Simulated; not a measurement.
# Cu2Be2, r2SCAN: a self-consistent calculation at fixed positions

Program: an electronic-structure code (development build), plane waves with its own PAW datasets. The cell is a known structure type with other elements put in, then strained and with its atoms displaced. It was generated, and needn't be a real material.

## Input

Lengths are in Å, energies in eV and positions fractional. Keys for the starting density, mixing and convergence are left out.

```yaml
crystal:
  lattice:
    - [2.332794, -0.036523, 0.022435]
    - [-0.036523, 2.286822, 0.02531]
    - [0.069174, 0.07804, 7.175723]
  atoms:
    - { symbol: Cu, position: [0.987691, 0.483275, 0.612887] }
    - { symbol: Cu, position: [0.497633, 0.006947, 0.396069] }
    - { symbol: Be, position: [0.000471, 0.516146, 0.122625] }
    - { symbol: Be, position: [0.502769, 0.990454, 0.877828] }
kpoints:
  mp_grid: { grid: [8, 8, 3], shift: [0.5, 0.0, 0.0] }
magnetization:
  spin_polarized: false
scf:
  occupations: { method: fermi_dirac }
  lower_state_search: "off"
hamiltonian:
  pseudopotentials: { kind: paw }
  xc: r2scan
basis:
  ecutwfc: 500
```

## Result

- Free energy: -13447.9379 eV per cell, -3361.9845 eV per atom (its zero depends on the PAW datasets)
- Energy extrapolated to zero smearing: -13447.9131 eV per cell
- Valence electrons: 42
- k-points at the start of the run: 96
- Spin: not polarised

Electrons near each atom are the smooth valence density's integral over a sphere (radii in Å: Cu 1.40, Be 1.31). The spheres may overlap, only waves up to 11 Å⁻¹ are summed, and the values aren't ionic charges.

| Atom | Electrons |
|---|---|
| Cu 1 | 19.49 |
| Cu 2 | 19.46 |
| Be 3 | 2.00 |
| Be 4 | 2.03 |

Long-wave Fourier components of the smooth valence density, as the integral over the cell of the density times exp(-iG·r), in electrons:

| h k l | d, Å | Re | Im |
|---|---|---|---|
| 0 0 1 | 7.173 | -25.7 | 0.79 |
| 0 0 2 | 3.587 | 6.56 | -0.36 |
| 0 0 3 | 2.391 | 11.4 | -0.99 |
| 1 0 0 | 2.332 | -0.04 | 0.80 |
| 0 1 0 | 2.285 | 0.06 | -1.83 |
| 1 0 1 | 2.230 | -0.27 | 14.7 |
| 1 0 -1 | 2.205 | 1.19 | -15.7 |
| 0 1 1 | 2.192 | 0.04 | -13.7 |
| 0 1 -1 | 2.164 | -0.97 | 16.4 |
| 1 0 2 | 1.973 | -0.22 | -21.8 |
| 0 1 2 | 1.947 | 0.54 | 21.3 |
| 1 0 -2 | 1.937 | -2.22 | 21.6 |
| 0 1 -2 | 1.908 | 1.88 | -21.5 |
| 0 0 4 | 1.793 | -18.7 | 2.12 |

This state isn't known to be the ground state.
